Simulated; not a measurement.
# Pt5AsMo, a composed functional: a self-consistent calculation at fixed positions

Program: an electronic-structure code (development build), plane waves with its own PAW datasets. The cell is a known structure type with other elements put in, at an estimated volume. It was generated, and needn't be a real material.

## Input

Lengths are in Å, energies in eV and positions fractional. Keys for the starting density, mixing and convergence are left out.

```yaml
crystal:
  lattice:
    - [4.005091, 0.0, 0.0]
    - [0.0, 4.005091, 0.0]
    - [0.0, 0.0, 7.225935]
  atoms:
    - { symbol: Pt, position: [0.0, 0.5, 0.27938] }
    - { symbol: Pt, position: [0.5, 0.0, 0.27938] }
    - { symbol: Pt, position: [0.0, 0.5, 0.72062] }
    - { symbol: Pt, position: [0.5, 0.0, 0.72062] }
    - { symbol: Pt, position: [0.0, 0.0, 0.0] }
    - { symbol: As, position: [0.0, 0.0, 0.5] }
    - { symbol: Mo, position: [0.5, 0.5, 0.0] }
kpoints:
  mp_grid: { grid: [5, 5, 3], shift: [0.0, 0.0, 0.0] }
magnetization:
  spin_polarized: false
scf:
  occupations: { method: gaussian, width: 0.0118 }
  lower_state_search: "off"
hamiltonian:
  pseudopotentials: { kind: paw }
  xc: { exchange: r2scan, correlation: pbe }
basis:
  ecutwfc: 500
```

## Result

- Free energy: -72506.5191 eV per cell, -10358.0742 eV per atom (its zero depends on the PAW datasets)
- Energy extrapolated to zero smearing: -72506.5189 eV per cell
- Valence electrons: 119
- k-points at the start of the run: 12
- Spin: not polarised

Electrons near each atom are the smooth valence density's integral over a sphere (radii in Å: Pt 1.40, As 1.40, Mo 1.40). The spheres may overlap, only waves up to 11 Å⁻¹ are summed, and the values aren't ionic charges.

| Atom | Electrons |
|---|---|
| Pt 1 | 17.09 |
| Pt 2 | 17.09 |
| Pt 3 | 17.09 |
| Pt 4 | 17.09 |
| Pt 5 | 17.08 |
| As 6 | 14.53 |
| Mo 7 | 12.43 |

Long-wave Fourier components of the smooth valence density, as its integral over the cell times exp(-iG·r), in electrons:

| h k l | d, Å | Re | Im |
|---|---|---|---|
| 0 0 1 | 7.226 | 3.03 | 0.00 |
| 0 1 0 | 4.005 | 15.3 | 0.00 |
| 1 0 0 | 4.005 | 15.3 | 0.00 |
| 0 0 2 | 3.613 | -14.2 | 0.00 |
| 0 1 1 | 3.503 | -7.39 | 0.00 |
| 0 1 -1 | 3.503 | -7.39 | 0.00 |
| 1 0 1 | 3.503 | -7.39 | 0.00 |
| 1 0 -1 | 3.503 | -7.39 | 0.00 |
| 1 1 0 | 2.832 | -14.0 | 0.00 |
| 1 -1 0 | 2.832 | -14.0 | 0.00 |
| 0 1 2 | 2.683 | 12.3 | 0.00 |
| 0 1 -2 | 2.683 | 12.3 | 0.00 |
| 1 0 2 | 2.683 | 12.3 | 0.00 |
| 1 0 -2 | 2.683 | 12.3 | 0.00 |

This state isn't known to be the ground state.
